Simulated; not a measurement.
# Hf4Co8, PBE: a self-consistent calculation at fixed positions

Program: an electronic-structure code (development build), plane waves with its own PAW datasets. The cell matches entry 1524140 of the Crystallography Open Database, at 1.049 times its volume per atom.

## Input

Lengths are in Å, energies in eV and positions fractional. Keys for the starting density, mixing and convergence are left out.

```yaml
crystal:
  lattice:
    - [0.0, 7.0082397, 7.0082397]
    - [3.50411985, 0.0, 3.50411985]
    - [3.50411985, 3.50411985, 0.0]
  atoms:
    - { symbol: Hf, position: [0.0, 0.0, 0.0] }
    - { symbol: Hf, position: [0.5, 0.0, 0.0] }
    - { symbol: Hf, position: [0.125, 0.25, 0.25] }
    - { symbol: Hf, position: [0.625, 0.25, 0.25] }
    - { symbol: Co, position: [0.3125, 0.625, 0.625], spin: 3.0 }
    - { symbol: Co, position: [0.8125, 0.625, 0.625], spin: 3.0 }
    - { symbol: Co, position: [0.0625, 0.625, 0.625], spin: 3.0 }
    - { symbol: Co, position: [0.5625, 0.625, 0.625], spin: 3.0 }
    - { symbol: Co, position: [0.3125, 0.625, 0.125], spin: 3.0 }
    - { symbol: Co, position: [0.8125, 0.625, 0.125], spin: 3.0 }
    - { symbol: Co, position: [0.3125, 0.125, 0.625], spin: 3.0 }
    - { symbol: Co, position: [0.8125, 0.125, 0.625], spin: 3.0 }
kpoints:
  mp_grid: { grid: [3, 5, 5], shift: [0.5, 0.5, 0.5] }
magnetization:
  spin_polarized: true
scf:
  occupations: { method: fermi_dirac, width: 0.124 }
hamiltonian:
  pseudopotentials: { kind: paw }
  xc: pbe
basis:
  ecutwfc: 420
```

## Result

- Free energy: -103899.1823 eV per cell, -8658.2652 eV per atom (its zero depends on the PAW datasets)
- Energy extrapolated to zero smearing: -103898.7797 eV per cell
- Valence electrons: 240
- k-points at the start of the run: 24
- Spin: collinear

Electrons near each atom are the smooth valence density's integral over a sphere (radii in Å: Hf 1.40, Co 1.39). The spheres may overlap, only waves up to 11 Å⁻¹ are summed, and the values aren't ionic charges. The spin moments are the program's own, from other spheres that don't overlap.

| Atom | Electrons | Spin moment, μB |
|---|---|---|
| Hf 1 | 23.89 | -0.16 |
| Hf 2 | 23.89 | -0.16 |
| Hf 3 | 23.89 | -0.16 |
| Hf 4 | 23.89 | -0.16 |
| Co 5 | 16.96 | 0.87 |
| Co 6 | 16.96 | 0.87 |
| Co 7 | 16.96 | 0.86 |
| Co 8 | 16.96 | 0.86 |
| Co 9 | 16.96 | 0.87 |
| Co 10 | 16.96 | 0.87 |
| Co 11 | 16.96 | 0.87 |
| Co 12 | 16.96 | 0.87 |

Long-wave Fourier components of the smooth valence density, as its integral over the cell times exp(-iG·r), in electrons:

| h k l | d, Å | Re | Im |
|---|---|---|---|
| 0 0 1 | 4.046 | 0.42 | -0.42 |
| 0 1 0 | 4.046 | 0.42 | -0.42 |
| 2 0 0 | 4.046 | 0.42 | -0.42 |
| 2 1 1 | 4.046 | 0.42 | 0.42 |
| 0 1 -1 | 2.478 | 60.0 | 0.00 |
| 2 0 -1 | 2.478 | 60.0 | 0.00 |
| 2 1 2 | 2.478 | 60.0 | 0.00 |
| 2 2 1 | 2.478 | 60.0 | 0.00 |
| 2 -1 0 | 2.478 | 60.0 | 0.00 |
| 4 1 1 | 2.478 | 60.0 | 0.00 |
| 0 1 2 | 2.113 | 54.0 | 54.0 |
| 0 2 1 | 2.113 | 54.0 | 54.0 |
| 2 0 2 | 2.113 | 54.0 | 54.0 |
| 2 1 -1 | 2.113 | 54.0 | -54.0 |

This state isn't known to be the ground state.
